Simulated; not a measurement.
# CrCs2F6, r2SCAN +U: a self-consistent calculation at fixed positions

Program: an electronic-structure code (development build), plane waves with its own PAW datasets. The cell is a known structure type with other elements put in, at an estimated volume. It was generated, and needn't be a real material.

## Input

Lengths are in Å, energies in eV and positions fractional. Keys for the starting density, mixing and convergence are left out.

```yaml
crystal:
  lattice:
    - [6.169695, 0.0, 0.0]
    - [-3.084848, 5.343117, 0.0]
    - [0.0, 0.0, 4.969122]
  atoms:
    - { symbol: Cr, position: [0.0, 0.0, 0.0] }
    - { symbol: Cs, position: [0.6667, 0.3333, 0.3072] }
    - { symbol: Cs, position: [0.3333, 0.6667, 0.6928] }
    - { symbol: F, position: [0.144, 0.856, 0.2083] }
    - { symbol: F, position: [0.144, 0.288, 0.2083] }
    - { symbol: F, position: [0.712, 0.856, 0.2083] }
    - { symbol: F, position: [0.856, 0.144, 0.7917] }
    - { symbol: F, position: [0.288, 0.144, 0.7917] }
    - { symbol: F, position: [0.856, 0.712, 0.7917] }
kpoints:
  mp_grid: { grid: [4, 4, 4], shift: [0.0, 0.0, 0.5] }
magnetization:
  spin_polarized: true
scf:
  occupations: { method: fermi_dirac }
hamiltonian:
  pseudopotentials: { kind: paw }
  xc: r2scan
  hubbard:
    projectors: all-electron-ortho-atomic
    sites: [{ species: Cr, l: d, u_eff: 1.14 }]
    double_counting: amf
basis:
  ecutwfc: 500
```

## Result

- Free energy: -19623.3260 eV per cell, -2180.3696 eV per atom (its zero depends on the PAW datasets)
- Energy extrapolated to zero smearing: -19623.3252 eV per cell
- Valence electrons: 74
- k-points at the start of the run: 20
- Spin: collinear
- Total spin moment of the cell: about 2.0 μB

Electrons near each atom are the smooth valence density's integral over a sphere (radii in Å: Cr 1.40, Cs 1.40, F 0.96). The spheres may overlap, only waves up to 11 Å⁻¹ are summed, and the values aren't ionic charges. The spin moments are the program's own, from other spheres that don't overlap.

| Atom | Electrons | Spin moment, μB |
|---|---|---|
| Cr 1 | 14.80 | 1.58 |
| Cs 2 | 6.69 | 0.00 |
| Cs 3 | 6.69 | 0.00 |
| F 4 | 6.73 | 0.02 |
| F 5 | 6.73 | 0.02 |
| F 6 | 6.73 | 0.02 |
| F 7 | 6.73 | 0.02 |
| F 8 | 6.73 | 0.02 |
| F 9 | 6.73 | 0.02 |

Eigenvalues of the Hubbard occupation matrices (spin up; spin down):

- Cr 1 3d: 0.25 0.32 0.32 0.97 0.97; 0.16 0.16 0.20 0.30 0.30

Long-wave Fourier components of the smooth valence density, as the integral over the cell of the density times exp(-iG·r), in electrons:

| h k l | d, Å | Re | Im |
|---|---|---|---|
| 0 1 0 | 5.343 | 18.8 | 0.00 |
| 1 0 0 | 5.343 | 18.8 | 0.00 |
| 1 -1 0 | 5.343 | 18.8 | 0.00 |
| 0 0 1 | 4.969 | 17.5 | 0.00 |
| 0 1 1 | 3.639 | 14.8 | 0.00 |
| 0 1 -1 | 3.639 | 14.4 | 0.00 |
| 1 0 1 | 3.639 | 14.4 | 0.00 |
| 1 0 -1 | 3.639 | 14.8 | 0.00 |
| 1 -1 1 | 3.639 | 14.8 | 0.00 |
| 1 -1 -1 | 3.639 | 14.4 | 0.00 |
| 1 1 0 | 3.085 | 6.31 | 0.00 |
| 1 -2 0 | 3.085 | 6.31 | 0.00 |
| 2 -1 0 | 3.085 | 6.31 | 0.00 |
| 0 2 0 | 2.672 | -7.92 | 0.00 |

This state isn't known to be the ground state.
